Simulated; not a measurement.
# CaZrO3, BLYP: a self-consistent calculation at fixed positions

Program: an electronic-structure code (development build), plane waves with its own PAW datasets. The cell is strained, with displaced atoms. It was generated, and needn't be a real material.

## Input

Lengths are in Å, energies in eV and positions fractional. Keys for the starting density, mixing and convergence are left out.

```yaml
crystal:
  lattice:
    - [3.989994, 0.006241, 0.023511]
    - [0.006241, 4.092414, 0.032325]
    - [0.023511, 0.032325, 4.054397]
  atoms:
    - { symbol: Ca, position: [0.010039, 0.002776, 0.980595] }
    - { symbol: Zr, position: [0.506261, 0.477437, 0.525726] }
    - { symbol: O, position: [0.545729, 0.530435, 0.976203] }
    - { symbol: O, position: [0.046408, 0.498639, 0.470578] }
    - { symbol: O, position: [0.551827, 0.979569, 0.515061] }
kpoints:
  mp_grid: { grid: [5, 5, 5], shift: [0.5, 0.0, 0.0] }
magnetization:
  spin_polarized: false
scf:
  occupations: { method: fermi_dirac, width: 0.1119 }
  lower_state_search: "off"
hamiltonian:
  pseudopotentials: { kind: paw }
  xc: blyp
basis:
  ecutwfc: 420
```

## Result

- Free energy: -7735.2916 eV per cell, -1547.0583 eV per atom (its zero depends on the PAW datasets)
- Energy extrapolated to zero smearing: -7735.2916 eV per cell
- Valence electrons: 40
- k-points at the start of the run: 63
- Spin: not polarised

Electrons near each atom are the smooth valence density's integral over a sphere (radii in Å: Ca 1.40, Zr 1.40, O 0.95). The spheres may overlap, only waves up to 11 Å⁻¹ are summed, and the values aren't ionic charges.

| Atom | Electrons |
|---|---|
| Ca 1 | 8.29 |
| Zr 2 | 11.16 |
| O 3 | 5.82 |
| O 4 | 5.84 |
| O 5 | 5.77 |

Long-wave Fourier components of the smooth valence density, as the integral over the cell of the density times exp(-iG·r), in electrons:

| h k l | d, Å | Re | Im |
|---|---|---|---|
| 0 1 0 | 4.092 | -6.09 | 0.42 |
| 0 0 1 | 4.054 | -6.12 | 2.41 |
| 1 0 0 | 3.990 | -5.89 | 1.56 |
| 0 1 1 | 2.903 | 6.53 | 1.37 |
| 1 1 0 | 2.861 | 6.25 | 0.25 |
| 1 0 1 | 2.860 | 6.07 | -1.52 |
| 0 1 -1 | 2.857 | 6.51 | 0.68 |
| 1 -1 0 | 2.853 | 7.04 | 1.60 |
| 1 0 -1 | 2.827 | 7.12 | 2.62 |
| 1 1 1 | 2.359 | 11.0 | -2.23 |
| 1 -1 -1 | 2.336 | 10.4 | -4.61 |
| 1 -1 1 | 2.330 | 10.9 | -0.39 |
| 1 1 -1 | 2.316 | 10.1 | -6.22 |
| 0 2 0 | 2.046 | 16.2 | 0.51 |

This state isn't known to be the ground state.
